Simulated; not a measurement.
# Te4Zr4, r2SCAN: a self-consistent calculation at fixed positions

Program: an electronic-structure code (development build), plane waves with its own PAW datasets. The cell is strained, with displaced atoms. It was generated, and needn't be a real material.

## Input

Lengths are in Å, energies in eV and positions fractional. Keys for the starting density, mixing and convergence are left out.

```yaml
crystal:
  lattice:
    - [3.783177, -0.131049, -3.899937]
    - [-3.912427, 6.451947, 0.095202]
    - [3.744004, -0.040812, 3.861779]
  atoms:
    - { symbol: Te, position: [0.993866, 0.992301, 0.989746] }
    - { symbol: Te, position: [0.984789, 0.490206, 7.9e-05] }
    - { symbol: Te, position: [0.507962, 0.013584, 0.517053] }
    - { symbol: Te, position: [0.496241, 0.484983, 0.486037] }
    - { symbol: Zr, position: [0.422074, 0.330073, 0.891141] }
    - { symbol: Zr, position: [0.403229, 0.830403, 0.929445] }
    - { symbol: Zr, position: [0.898266, 0.315074, 0.3959] }
    - { symbol: Zr, position: [0.920844, 0.837967, 0.395267] }
kpoints:
  mp_grid: { grid: [4, 3, 4], shift: [0.0, 0.5, 0.0] }
magnetization:
  spin_polarized: false
scf:
  occupations: { method: fermi_dirac, width: 0.0556 }
  lower_state_search: "off"
hamiltonian:
  pseudopotentials: { kind: paw }
  xc: r2scan
basis:
  ecutwfc: 500
```

## Result

- Free energy: -44767.0110 eV per cell, -5595.8764 eV per atom (its zero depends on the PAW datasets)
- Energy extrapolated to zero smearing: -44767.0062 eV per cell
- Valence electrons: 112
- k-points at the start of the run: 26
- Spin: not polarised

Electrons near each atom are the smooth valence density's integral over a sphere (radii in Å: Te 1.40, Zr 1.40). The spheres may overlap, only waves up to 11 Å⁻¹ are summed, and the values aren't ionic charges.

| Atom | Electrons |
|---|---|
| Te 1 | 14.41 |
| Te 2 | 14.42 |
| Te 3 | 14.45 |
| Te 4 | 14.37 |
| Zr 5 | 10.11 |
| Zr 6 | 10.01 |
| Zr 7 | 10.09 |
| Zr 8 | 10.03 |

Long-wave Fourier components of the smooth valence density, as the integral over the cell of the density times exp(-iG·r), in electrons:

| h k l | d, Å | Re | Im |
|---|---|---|---|
| 0 1 0 | 6.360 | 1.31 | -3.37 |
| 1 -1 0 | 5.082 | -0.54 | -2.91 |
| 0 1 -1 | 4.982 | -1.57 | 1.91 |
| 0 0 1 | 4.922 | 0.93 | -0.39 |
| 1 0 0 | 4.904 | -0.25 | 2.34 |
| 1 0 -1 | 3.880 | 15.2 | 2.32 |
| 1 -1 1 | 3.760 | -0.03 | 0.11 |
| 1 -2 0 | 3.424 | -0.17 | -0.42 |
| 0 2 -1 | 3.357 | -0.61 | 1.28 |
| 1 -1 -1 | 3.347 | -2.14 | 0.78 |
| 1 -2 1 | 3.304 | 26.2 | 20.7 |
| 0 1 1 | 3.302 | 0.68 | 4.25 |
| 1 1 -1 | 3.279 | 0.55 | -2.05 |
| 1 1 0 | 3.263 | 2.72 | 2.05 |

This state isn't known to be the ground state.
